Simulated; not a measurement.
# FeAl11N12, r2SCAN +U: a self-consistent calculation at fixed positions

Program: an electronic-structure code (development build), plane waves with its own PAW datasets. The cell is a crystal's, with a point defect. It was generated, and needn't be a real material.

## Input

Lengths are in Å, energies in eV and positions fractional. Keys for the starting density, mixing and convergence are left out.

```yaml
crystal:
  lattice:
    - [0.0, 4.41109746, 4.41109746]
    - [4.41109746, 0.0, 4.41109746]
    - [6.61664619, 6.61664619, 0.0]
  atoms:
    - { symbol: Fe, position: [0.0, 0.0, 0.0], spin: 4.0 }
    - { symbol: Al, position: [0.0, 0.0, 0.333333333] }
    - { symbol: Al, position: [0.0, 0.0, 0.666666667] }
    - { symbol: Al, position: [0.0, 0.5, 0.0] }
    - { symbol: Al, position: [0.0, 0.5, 0.333333333] }
    - { symbol: Al, position: [0.0, 0.5, 0.666666667] }
    - { symbol: Al, position: [0.5, 0.0, 0.0] }
    - { symbol: Al, position: [0.5, 0.0, 0.333333333] }
    - { symbol: Al, position: [0.5, 0.0, 0.666666667] }
    - { symbol: Al, position: [0.5, 0.5, 0.0] }
    - { symbol: Al, position: [0.5, 0.5, 0.333333333] }
    - { symbol: Al, position: [0.5, 0.5, 0.666666667] }
    - { symbol: "N", position: [0.125, 0.125, 0.083333333] }
    - { symbol: "N", position: [0.125, 0.125, 0.416666667] }
    - { symbol: "N", position: [0.125, 0.125, 0.75] }
    - { symbol: "N", position: [0.125, 0.625, 0.083333333] }
    - { symbol: "N", position: [0.125, 0.625, 0.416666667] }
    - { symbol: "N", position: [0.125, 0.625, 0.75] }
    - { symbol: "N", position: [0.625, 0.125, 0.083333333] }
    - { symbol: "N", position: [0.625, 0.125, 0.416666667] }
    - { symbol: "N", position: [0.625, 0.125, 0.75] }
    - { symbol: "N", position: [0.625, 0.625, 0.083333333] }
    - { symbol: "N", position: [0.625, 0.625, 0.416666667] }
    - { symbol: "N", position: [0.625, 0.625, 0.75] }
kpoints:
  mp_grid: { grid: [4, 4, 3], shift: [0.5, 0.5, 0.0] }
magnetization:
  spin_polarized: true
scf:
  occupations: { method: fermi_dirac }
hamiltonian:
  pseudopotentials: { kind: paw }
  xc: r2scan
  hubbard:
    projectors: all-electron-ortho-atomic
    sites: [{ species: Fe, l: d, u_eff: 5.66 }]
basis:
  ecutwfc: 500
total_charge: -1
```

## Result

- Free energy: -15071.1372 eV per cell, -627.9641 eV per atom (its zero depends on the PAW datasets)
- Energy extrapolated to zero smearing: -15071.1372 eV per cell
- Valence electrons: 110
- k-points at the start of the run: 24 (the crystal's symmetry wasn't imposed)
- Spin: collinear
- Total spin moment of the cell: about 4.0 μB

Electrons near each atom are the smooth valence density's integral over a sphere (radii in Å: Fe 1.40, Al 1.40, N 1.02). The spheres may overlap, only waves up to 11 Å⁻¹ are summed, and the values aren't ionic charges. The spin moments are the program's own, from other spheres that don't overlap.

| Atom | Electrons | Spin moment, μB |
|---|---|---|
| Fe 1 | 16.51 | 3.13 |
| Al 2 | 3.34 | 0.00 |
| Al 3 | 3.35 | 0.00 |
| Al 4 | 3.35 | 0.00 |
| Al 5 | 3.34 | 0.00 |
| Al 6 | 3.35 | 0.00 |
| Al 7 | 3.35 | 0.00 |
| Al 8 | 3.34 | 0.00 |
| Al 9 | 3.35 | 0.00 |
| Al 10 | 3.34 | 0.01 |
| Al 11 | 3.33 | 0.00 |
| Al 12 | 3.33 | 0.00 |
| N 13 | 5.20 | 0.03 |
| N 14 | 5.19 | 0.01 |
| N 15 | 5.19 | 0.02 |
| N 16 | 5.19 | 0.03 |
| N 17 | 5.19 | 0.00 |
| N 18 | 5.19 | 0.00 |
| N 19 | 5.19 | 0.03 |
| N 20 | 5.19 | 0.00 |
| N 21 | 5.19 | 0.00 |
| N 22 | 5.19 | 0.00 |
| N 23 | 5.19 | 0.00 |
| N 24 | 5.19 | 0.00 |

Eigenvalues of the Hubbard occupation matrices (spin up; spin down):

- Fe 1 3d: 0.97 0.98 0.98 0.99 1.00; 0.04 0.10 0.12 0.12 0.98

Long-wave Fourier components of the smooth valence density, as its integral over the cell times exp(-iG·r), in electrons:

| h k l | d, Å | Re | Im |
|---|---|---|---|
| 0 0 1 | 7.640 | 12.8 | -0.04 |
| 1 1 1 | 5.402 | 12.5 | 0.06 |
| 0 1 0 | 5.093 | 12.4 | -0.12 |
| 0 1 1 | 5.093 | 12.3 | -0.02 |
| 1 0 0 | 5.093 | 12.4 | -0.12 |
| 1 0 1 | 5.093 | 12.3 | -0.02 |
| 1 1 0 | 4.411 | 12.0 | 0.00 |
| 1 1 2 | 4.411 | 12.1 | 0.10 |
| 0 0 2 | 3.820 | 11.8 | -0.22 |
| 0 1 2 | 3.706 | 11.5 | -0.01 |
| 1 0 2 | 3.706 | 11.5 | -0.01 |
| 0 1 -1 | 3.706 | 11.7 | -0.04 |
| 1 0 -1 | 3.706 | 11.7 | -0.04 |
| 1 1 3 | 3.119 | 11.0 | 0.00 |

This state isn't known to be the ground state.
